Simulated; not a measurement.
# CdAs, r2SCAN: a self-consistent calculation at fixed positions

Program: an electronic-structure code (development build), plane waves with its own PAW datasets. The cell is a known structure type with other elements put in, then strained and with its atoms displaced. It was generated, and needn't be a real material.

## Input

Lengths are in Å, energies in eV and positions fractional. Keys for the starting density, mixing and convergence are left out.

```yaml
crystal:
  lattice:
    - [0.065466, 2.915842, 2.863168]
    - [2.792145, 0.050407, 2.878228]
    - [2.837023, 2.975779, 0.005529]
  atoms:
    - { symbol: Cd, position: [0.999718, 0.999228, 0.998459] }
    - { symbol: As, position: [0.488663, 0.516551, 0.476368] }
kpoints:
  mp_grid: { grid: [6, 6, 5], shift: [0.0, 0.0, 0.5] }
magnetization:
  spin_polarized: false
scf:
  occupations: { method: fermi_dirac }
  lower_state_search: "off"
hamiltonian:
  pseudopotentials: { kind: paw }
  xc: r2scan
basis:
  ecutwfc: 500
```

## Result

- Free energy: -13132.5871 eV per cell, -6566.2935 eV per atom (its zero depends on the PAW datasets)
- Energy extrapolated to zero smearing: -13132.5666 eV per cell
- Valence electrons: 35
- k-points at the start of the run: 92
- Spin: not polarised

Electrons near each atom are the smooth valence density's integral over a sphere (radii in Å: Cd 1.40, As 1.40). The spheres may overlap, only waves up to 11 Å⁻¹ are summed, and the values aren't ionic charges.

| Atom | Electrons |
|---|---|
| Cd 1 | 18.66 |
| As 2 | 13.91 |

Long-wave Fourier components of the smooth valence density, as its integral over the cell times exp(-iG·r), in electrons:

| h k l | d, Å | Re | Im |
|---|---|---|---|
| 1 1 1 | 3.344 | 3.70 | -1.01 |
| 0 0 1 | 3.334 | 3.72 | -1.46 |
| 0 1 0 | 3.265 | 3.64 | 1.17 |
| 1 0 0 | 3.242 | 3.59 | -0.73 |
| 1 0 1 | 2.919 | 22.8 | 2.28 |
| 1 1 0 | 2.868 | 22.7 | -0.23 |
| 0 1 1 | 2.780 | 22.2 | 0.61 |
| 1 1 2 | 2.053 | 16.6 | 2.15 |
| 0 1 -1 | 2.049 | 16.6 | -1.87 |
| 2 1 1 | 2.042 | 16.7 | 1.52 |
| 1 2 1 | 2.004 | 16.4 | 0.28 |
| 1 0 -1 | 1.989 | 16.3 | -0.62 |
| 1 -1 0 | 1.975 | 16.1 | 1.20 |
| 1 0 2 | 1.769 | 2.03 | -2.08 |

This state isn't known to be the ground state.
